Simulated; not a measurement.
# Sc2Ce2Si2, PBE: a self-consistent calculation at fixed positions

Program: an electronic-structure code (development build), plane waves with its own PAW datasets. The cell is strained, with displaced atoms. It was generated, and needn't be a real material.

## Input

Lengths are in Å, energies in eV and positions fractional. Keys for the starting density, mixing and convergence are left out.

```yaml
crystal:
  lattice:
    - [0.030603, 4.304528, 0.101478]
    - [4.415425, 0.030603, -0.1228]
    - [2.4486, 1.981148, -8.409321]
  atoms:
    - { symbol: Sc, position: [0.468956, 0.966368, 0.012006] }
    - { symbol: Sc, position: [0.978862, 0.462675, 0.002163] }
    - { symbol: Ce, position: [0.335996, 0.369157, 0.341538] }
    - { symbol: Ce, position: [0.725466, 0.639379, 0.652127] }
    - { symbol: Si, position: [0.14122, 0.135349, 0.750617] }
    - { symbol: Si, position: [0.87914, 0.866076, 0.261536] }
kpoints:
  mp_grid: { grid: [4, 4, 2], shift: [0.0, 0.0, 0.0] }
magnetization:
  spin_polarized: false
scf:
  occupations: { method: fermi_dirac }
  lower_state_search: "off"
hamiltonian:
  pseudopotentials: { kind: paw }
  xc: pbe
basis:
  ecutwfc: 420
```

## Result

- Free energy: -18696.9508 eV per cell, -3116.1585 eV per atom (its zero depends on the PAW datasets)
- Energy extrapolated to zero smearing: -18696.6217 eV per cell
- Valence electrons: 54
- k-points at the start of the run: 20
- Spin: not polarised

Electrons near each atom are the smooth valence density's integral over a sphere (radii in Å: Sc 1.40, Ce 1.40, Si 1.40). The spheres may overlap, only waves up to 11 Å⁻¹ are summed, and the values aren't ionic charges.

| Atom | Electrons |
|---|---|
| Sc 1 | 9.49 |
| Sc 2 | 9.47 |
| Ce 3 | 9.28 |
| Ce 4 | 9.27 |
| Si 5 | 3.20 |
| Si 6 | 3.22 |

Long-wave Fourier components of the smooth valence density, as its integral over the cell times exp(-iG·r), in electrons:

| h k l | d, Å | Re | Im |
|---|---|---|---|
| 0 0 1 | 8.382 | 8.20 | -1.13 |
| 0 1 1 | 4.324 | -0.21 | -0.81 |
| 1 0 0 | 4.213 | -1.71 | 0.22 |
| 0 1 0 | 4.208 | -6.50 | 0.03 |
| 0 0 2 | 4.191 | 6.15 | -1.29 |
| 1 0 1 | 4.120 | -5.12 | 1.09 |
| 0 1 2 | 3.559 | 8.72 | -0.71 |
| 1 0 -1 | 3.487 | 8.47 | -3.19 |
| 0 1 -1 | 3.373 | 8.31 | -0.37 |
| 1 0 2 | 3.334 | 8.38 | -0.94 |
| 1 1 1 | 3.104 | -0.39 | -6.48 |
| 1 -1 0 | 3.055 | -1.87 | -0.80 |
| 1 -1 -1 | 2.938 | -19.3 | 1.52 |
| 1 1 2 | 2.916 | -17.0 | -2.66 |

This state isn't known to be the ground state.
